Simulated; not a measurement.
# Ti4O6, B3LYP: a self-consistent calculation at fixed positions

Program: an electronic-structure code (development build), plane waves with its own PAW datasets. The cell is strained, with displaced atoms. It was generated, and needn't be a real material.

## Input

Lengths are in Å, energies in eV and positions fractional. Keys for the starting density, mixing and convergence are left out.

```yaml
crystal:
  lattice:
    - [5.51903563, 0.01942639, 0.01379981]
    - [3.0358658, 4.6335822, -0.02275566]
    - [3.03616012, 1.61714139, 4.29363794]
  atoms:
    - { symbol: Ti, position: [0.05938095, 0.12141779, 0.09353338] }
    - { symbol: Ti, position: [0.43350893, 0.38873168, 0.36902419] }
    - { symbol: Ti, position: [0.89443379, 0.92728498, 0.90857395] }
    - { symbol: Ti, position: [0.61338656, 0.6028567, 0.60787912] }
    - { symbol: O, position: [0.67352374, 0.821244, 0.23894863] }
    - { symbol: O, position: [0.23603014, 0.69850295, 0.80857066] }
    - { symbol: O, position: [0.79149676, 0.25415823, 0.71458888] }
    - { symbol: O, position: [0.29398881, 0.20361955, 0.74669194] }
    - { symbol: O, position: [0.70730586, 0.30817659, 0.23644633] }
    - { symbol: O, position: [0.21785877, 0.7385829, 0.30784511] }
kpoints:
  mp_grid: { grid: [3, 3, 3], shift: [0, 0, 0] }
magnetization:
  spin_polarized: false
scf:
  occupations: { method: gaussian, width: 0.052 }
hamiltonian:
  pseudopotentials: { kind: paw }
  xc: b3lyp
basis:
  ecutwfc: 420
```

## Result

The hybrid ran on the mesh above. Its free energy and density were then corrected to a 4×4×4 mesh, by adding the change that a BLYP run showed between the two meshes.

- Free energy: -13416.1612 eV per cell, -1341.6161 eV per atom (its zero depends on the PAW datasets)
- Valence electrons: 84
- k-points at the start of the run: 14
- Spin: not polarised

Electrons near each atom are the smooth valence density's integral over a sphere (radii in Å: Ti 1.40, O 0.95). The spheres may overlap, only waves up to 11 Å⁻¹ are summed, and the values aren't ionic charges.

| Atom | Electrons |
|---|---|
| Ti 1 | 14.29 |
| Ti 2 | 16.91 |
| Ti 3 | 15.88 |
| Ti 4 | 14.41 |
| O 5 | 6.28 |
| O 6 | 6.20 |
| O 7 | 6.52 |
| O 8 | 6.16 |
| O 9 | 7.59 |
| O 10 | 6.10 |

Long-wave Fourier components of the smooth valence density, as its integral over the cell times exp(-iG·r), in electrons:

| h k l | d, Å | Re | Im |
|---|---|---|---|
| 1 1 1 | 4.619 | 4.22 | -0.43 |
| 0 1 0 | 4.340 | 0.28 | -2.65 |
| 0 0 1 | 4.296 | 1.51 | -1.02 |
| 1 0 0 | 4.290 | -1.96 | 3.67 |
| 1 0 1 | 3.806 | 20.9 | 3.53 |
| 1 1 0 | 3.803 | 22.3 | 0.62 |
| 0 1 1 | 3.772 | 18.6 | 0.06 |
| 1 2 1 | 2.764 | -28.8 | 1.57 |
| 2 1 1 | 2.751 | -27.1 | 2.45 |
| 1 1 2 | 2.743 | -29.3 | 3.29 |
| 0 1 -1 | 2.633 | 18.0 | -1.42 |
| 1 -1 0 | 2.620 | 16.1 | 1.70 |
| 1 0 -1 | 2.600 | 17.3 | -3.50 |
| 2 2 1 | 2.371 | 0.79 | -2.11 |

This state isn't known to be the ground state.
